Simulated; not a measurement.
# As2EuMn2, r2SCAN +U: a self-consistent calculation at fixed positions

Program: an electronic-structure code (development build), plane waves with its own PAW datasets. The cell is a slab in vacuum. It was generated, and needn't be a real material.

## Input

Lengths are in Å, energies in eV and positions fractional. Keys for the starting density, mixing and convergence are left out.

```yaml
crystal:
  lattice:
    - [7.271561, 0.0, 0.0]
    - [0.182244, -4.320757, 0.0]
    - [0.0, 0.0, 12.591931]
  atoms:
    - { symbol: As, position: [0.269006, 0.848901, 0.150665] }
    - { symbol: As, position: [0.736689, 0.390189, 0.042395] }
    - { symbol: Eu, position: [0.994794, 0.367429, 0.23453] }
    - { symbol: Mn, position: [0.642006, 0.939587, 0.133599] }
    - { symbol: Mn, position: [0.382126, 0.432938, 0.061899] }
kpoints:
  mp_grid: { grid: [3, 4, 1], shift: [0.0, 0.5, 0.0] }
magnetization:
  spin_polarized: false
scf:
  occupations: { method: fermi_dirac }
hamiltonian:
  pseudopotentials: { kind: paw }
  xc: r2scan
  hubbard:
    projectors: all-electron-ortho-atomic
    sites:
      - { species: Eu, l: f, u_eff: 4.49 }
      - { species: Mn, l: d, u_eff: 2.48 }
basis:
  ecutwfc: 500
```

## Result

- Free energy: -26299.3675 eV per cell, -5259.8735 eV per atom (its zero depends on the PAW datasets)
- Energy extrapolated to zero smearing: -26299.2797 eV per cell
- Valence electrons: 77
- k-points at the start of the run: 6
- Spin: not polarised

Electrons near each atom are the smooth valence density's integral over a sphere (radii in Å: As 1.40, Eu 1.40, Mn 1.40). The spheres may overlap, only waves up to 11 Å⁻¹ are summed, and the values aren't ionic charges.

| Atom | Electrons |
|---|---|
| As 1 | 14.15 |
| As 2 | 14.04 |
| Eu 3 | 14.57 |
| Mn 4 | 14.07 |
| Mn 5 | 14.17 |

Eigenvalues of the Hubbard occupation matrices (for one spin):

- Eu 3 4f: 0.00 0.00 0.00 0.25 1.00 1.00 1.00
- Mn 4 3d: 0.09 0.11 0.81 0.89 0.95
- Mn 5 3d: 0.07 0.15 0.78 0.90 0.97

Long-wave Fourier components of the smooth valence density, as its integral over the cell times exp(-iG·r), in electrons:

| h k l | d, Å | Re | Im |
|---|---|---|---|
| 0 0 1 | 12.592 | 47.8 | -48.3 |
| 1 0 0 | 7.265 | -7.05 | 1.97 |
| 0 0 2 | 6.296 | 1.35 | -45.8 |
| 1 0 1 | 6.293 | -18.0 | 1.56 |
| 1 0 -1 | 6.293 | -12.8 | 6.22 |
| 1 0 2 | 4.758 | -20.4 | 21.1 |
| 1 0 -2 | 4.758 | -17.2 | -6.48 |
| 0 1 0 | 4.321 | -10.2 | -7.24 |
| 0 0 3 | 4.197 | -12.0 | -18.8 |
| 0 1 1 | 4.087 | -9.70 | -3.59 |
| 0 1 -1 | 4.087 | -6.91 | -4.62 |
| 1 1 0 | 3.784 | 3.87 | -8.15 |
| 1 -1 0 | 3.647 | -16.6 | 7.73 |
| 1 0 3 | 3.634 | 2.36 | 32.0 |

This state isn't known to be the ground state.
